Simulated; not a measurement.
# I4O8Zn2, PBEsol: a self-consistent calculation at fixed positions

Program: an electronic-structure code (development build), plane waves with its own PAW datasets. The cell is a known structure type with other elements put in, at an estimated volume. It was generated, and needn't be a real material.

## Input

Lengths are in Å, energies in eV and positions fractional. Keys for the starting density, mixing and convergence are left out.

```yaml
crystal:
  lattice:
    - [0.0, 5.320861, 5.320861]
    - [5.320861, 0.0, 5.320861]
    - [5.320861, 5.320861, 0.0]
  atoms:
    - { symbol: I, position: [0.625, 0.625, 0.625] }
    - { symbol: I, position: [0.125, 0.625, 0.625] }
    - { symbol: I, position: [0.625, 0.625, 0.125] }
    - { symbol: I, position: [0.625, 0.125, 0.625] }
    - { symbol: O, position: [0.38, 0.38, 0.38] }
    - { symbol: O, position: [0.39, 0.87, 0.87] }
    - { symbol: O, position: [0.38, 0.38, 0.86] }
    - { symbol: O, position: [0.87, 0.39, 0.87] }
    - { symbol: O, position: [0.86, 0.38, 0.38] }
    - { symbol: O, position: [0.87, 0.87, 0.87] }
    - { symbol: O, position: [0.38, 0.86, 0.38] }
    - { symbol: O, position: [0.87, 0.87, 0.39] }
    - { symbol: Zn, position: [0.0, 0.0, 0.0] }
    - { symbol: Zn, position: [0.25, 0.25, 0.25] }
kpoints:
  mp_grid: { grid: [3, 3, 3], shift: [0.0, 0.0, 0.0] }
magnetization:
  spin_polarized: false
scf:
  occupations: { method: fermi_dirac }
  lower_state_search: "off"
hamiltonian:
  pseudopotentials: { kind: paw }
  xc: pbesol
basis:
  ecutwfc: 420
```

## Result

- Free energy: -40750.6389 eV per cell, -2910.7599 eV per atom (its zero depends on the PAW datasets)
- Energy extrapolated to zero smearing: -40750.4530 eV per cell
- Valence electrons: 140
- k-points at the start of the run: 4
- Spin: not polarised

Electrons near each atom are the smooth valence density's integral over a sphere (radii in Å: I 1.40, O 0.95, Zn 1.40). The spheres may overlap, only waves up to 11 Å⁻¹ are summed, and the values aren't ionic charges.

| Atom | Electrons |
|---|---|
| I 1 | 14.61 |
| I 2 | 14.61 |
| I 3 | 14.61 |
| I 4 | 14.61 |
| O 5 | 5.30 |
| O 6 | 5.30 |
| O 7 | 5.30 |
| O 8 | 5.30 |
| O 9 | 5.30 |
| O 10 | 5.30 |
| O 11 | 5.30 |
| O 12 | 5.30 |
| Zn 13 | 10.68 |
| Zn 14 | 10.68 |

Long-wave Fourier components of the smooth valence density, as its integral over the cell times exp(-iG·r), in electrons:

| h k l | d, Å | Re | Im |
|---|---|---|---|
| 0 0 1 | 6.144 | -11.3 | 11.3 |
| 0 1 0 | 6.144 | -11.3 | 11.3 |
| 1 0 0 | 6.144 | -11.3 | 11.3 |
| 1 1 1 | 6.144 | -11.3 | -11.3 |
| 0 1 -1 | 3.762 | 18.5 | 0.00 |
| 1 0 -1 | 3.762 | 18.5 | 0.00 |
| 1 1 2 | 3.762 | 18.5 | 0.00 |
| 1 2 1 | 3.762 | 18.5 | 0.00 |
| 1 -1 0 | 3.762 | 18.5 | 0.00 |
| 2 1 1 | 3.762 | 18.5 | 0.00 |
| 0 1 2 | 3.209 | 23.1 | 23.1 |
| 0 2 1 | 3.209 | 23.1 | 23.1 |
| 1 0 2 | 3.209 | 23.1 | 23.1 |
| 1 1 -1 | 3.209 | 23.1 | -23.1 |

This state isn't known to be the ground state.
